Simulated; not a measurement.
# Pr2Ti2Au2O5, r2SCAN: a self-consistent calculation at fixed positions

Program: an electronic-structure code (development build), plane waves with its own PAW datasets. The cell is a known structure type with other elements put in, at an estimated volume. It was generated, and needn't be a real material.

## Input

Lengths are in Å, energies in eV and positions fractional. Keys for the starting density, mixing and convergence are left out.

```yaml
crystal:
  lattice:
    - [0.0, 3.79291456, 0.0]
    - [3.79291456, 0.0, 0.0]
    - [1.89645679, 1.89645679, -11.28565923]
  atoms:
    - { symbol: Pr, position: [0.33434, 0.33434, 0.33132] }
    - { symbol: Pr, position: [0.66566, 0.66566, 0.66868] }
    - { symbol: Ti, position: [0.07796, 0.07796, 0.84408] }
    - { symbol: Ti, position: [0.92204, 0.92204, 0.15592] }
    - { symbol: Au, position: [0.20301, 0.20301, 0.59398] }
    - { symbol: Au, position: [0.79699, 0.79699, 0.40602] }
    - { symbol: O, position: [0.5967, 0.0967, 0.8066] }
    - { symbol: O, position: [0.0967, 0.5967, 0.8066] }
    - { symbol: O, position: [0.4033, 0.9033, 0.1934] }
    - { symbol: O, position: [0.9033, 0.4033, 0.1934] }
    - { symbol: O, position: [0.0, 0.0, 0.0] }
kpoints:
  mp_grid: { grid: [5, 5, 2], shift: [0.0, 0.0, 0.5] }
magnetization:
  spin_polarized: false
scf:
  occupations: { method: cold, width: 0.1068 }
hamiltonian:
  pseudopotentials: { kind: paw }
  xc: r2scan
basis:
  ecutwfc: 500
```

## Result

- Free energy: -48087.4299 eV per cell, -4371.5845 eV per atom (its zero depends on the PAW datasets)
- Energy extrapolated to zero smearing: -48087.4096 eV per cell
- Valence electrons: 118
- k-points at the start of the run: 25 (the crystal's symmetry wasn't imposed)
- Spin: not polarised

Electrons near each atom are the smooth valence density's integral over a sphere (radii in Å: Pr 1.40, Ti 1.40, Au 1.40, O 0.95). The spheres may overlap, only waves up to 11 Å⁻¹ are summed, and the values aren't ionic charges.

| Atom | Electrons |
|---|---|
| Pr 1 | 10.62 |
| Pr 2 | 10.62 |
| Ti 3 | 12.21 |
| Ti 4 | 12.21 |
| Au 5 | 18.16 |
| Au 6 | 18.16 |
| O 7 | 5.79 |
| O 8 | 5.79 |
| O 9 | 5.79 |
| O 10 | 5.79 |
| O 11 | 5.84 |

Long-wave Fourier components of the smooth valence density, as its integral over the cell times exp(-iG·r), in electrons:

| h k l | d, Å | Re | Im |
|---|---|---|---|
| 0 0 1 | 11.286 | -15.4 | 0.00 |
| 0 0 2 | 5.643 | -16.6 | 0.00 |
| 0 0 3 | 3.762 | -8.63 | 0.00 |
| 0 1 0 | 3.740 | 20.4 | 0.00 |
| 1 0 0 | 3.740 | 20.4 | 0.00 |
| 0 1 1 | 3.740 | 20.4 | 0.00 |
| 1 0 1 | 3.740 | 20.4 | 0.00 |
| 0 1 -1 | 3.387 | -0.64 | 0.01 |
| 1 0 -1 | 3.387 | -0.64 | 0.01 |
| 0 1 2 | 3.387 | -0.64 | 0.01 |
| 1 0 2 | 3.387 | -0.64 | 0.01 |
| 0 1 -2 | 2.904 | 11.3 | 0.00 |
| 1 0 -2 | 2.904 | 11.3 | 0.00 |
| 0 1 3 | 2.904 | 11.3 | 0.00 |

This state isn't known to be the ground state.
